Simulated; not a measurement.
# Pd4Bi8, LDA with spin-orbit coupling: a self-consistent calculation at fixed positions

Program: an electronic-structure code (development build), plane waves with its own PAW datasets. The cell is a known structure type with other elements put in, at an estimated volume. It was generated, and needn't be a real material.

## Input

Lengths are in Å, energies in eV and positions fractional. Keys for the starting density, mixing and convergence are left out.

```yaml
crystal:
  lattice:
    - [6.729346, 0.0, 0.0]
    - [0.0, 6.729346, 0.0]
    - [0.0, 0.0, 6.729346]
  atoms:
    - { symbol: Pd, position: [0.0, 0.0, 0.0] }
    - { symbol: Pd, position: [0.5, 0.0, 0.5] }
    - { symbol: Pd, position: [0.5, 0.5, 0.0] }
    - { symbol: Pd, position: [0.0, 0.5, 0.5] }
    - { symbol: Bi, position: [0.38, 0.38, 0.38] }
    - { symbol: Bi, position: [0.12, 0.62, 0.88] }
    - { symbol: Bi, position: [0.88, 0.12, 0.62] }
    - { symbol: Bi, position: [0.62, 0.88, 0.12] }
    - { symbol: Bi, position: [0.62, 0.62, 0.62] }
    - { symbol: Bi, position: [0.88, 0.38, 0.12] }
    - { symbol: Bi, position: [0.12, 0.88, 0.38] }
    - { symbol: Bi, position: [0.38, 0.12, 0.88] }
kpoints:
  mp_grid: { grid: [3, 3, 3], shift: [0.5, 0.5, 0.5] }
magnetization:
  noncollinear: true
  spin_orbit: true
scf:
  occupations: { method: fermi_dirac }
hamiltonian:
  pseudopotentials: { kind: paw_fr }
  xc: lda
basis:
  ecutwfc: 420
```

## Result

- Free energy: -124394.2751 eV per cell, -10366.1896 eV per atom (its zero depends on the PAW datasets)
- Energy extrapolated to zero smearing: -124394.2067 eV per cell
- Valence electrons: 192
- k-points at the start of the run: 4
- Spin: spinor wavefunctions, with every site's spin moment under 0.01 μB

Electrons near each atom are the smooth valence density's integral over a sphere (radii in Å: Pd 1.40, Bi 1.40). The spheres may overlap, only waves up to 11 Å⁻¹ are summed, and the values aren't ionic charges.

| Atom | Electrons |
|---|---|
| Pd 1 | 17.34 |
| Pd 2 | 17.34 |
| Pd 3 | 17.34 |
| Pd 4 | 17.34 |
| Bi 5 | 12.95 |
| Bi 6 | 12.95 |
| Bi 7 | 12.95 |
| Bi 8 | 12.95 |
| Bi 9 | 12.95 |
| Bi 10 | 12.95 |
| Bi 11 | 12.95 |
| Bi 12 | 12.95 |

Long-wave Fourier components of the smooth valence density, as the integral over the cell of the density times exp(-iG·r), in electrons:

| h k l | d, Å | Re | Im |
|---|---|---|---|
| 1 1 1 | 3.885 | 24.2 | 0.00 |
| 1 1 -1 | 3.885 | 24.2 | 0.00 |
| 1 -1 1 | 3.885 | 24.2 | 0.00 |
| 1 -1 -1 | 3.885 | 24.2 | 0.00 |
| 0 0 2 | 3.365 | 55.1 | 0.00 |
| 0 2 0 | 3.365 | 55.1 | 0.00 |
| 2 0 0 | 3.365 | 55.1 | 0.00 |
| 0 2 1 | 3.010 | 43.3 | 0.00 |
| 0 2 -1 | 3.010 | -43.3 | 0.00 |
| 1 0 2 | 3.010 | 43.3 | 0.00 |
| 1 0 -2 | 3.010 | -43.3 | 0.00 |
| 2 1 0 | 3.010 | 43.3 | 0.00 |
| 2 -1 0 | 3.010 | -43.3 | 0.00 |
| 1 1 2 | 2.747 | -28.4 | 0.00 |

This state isn't known to be the ground state.
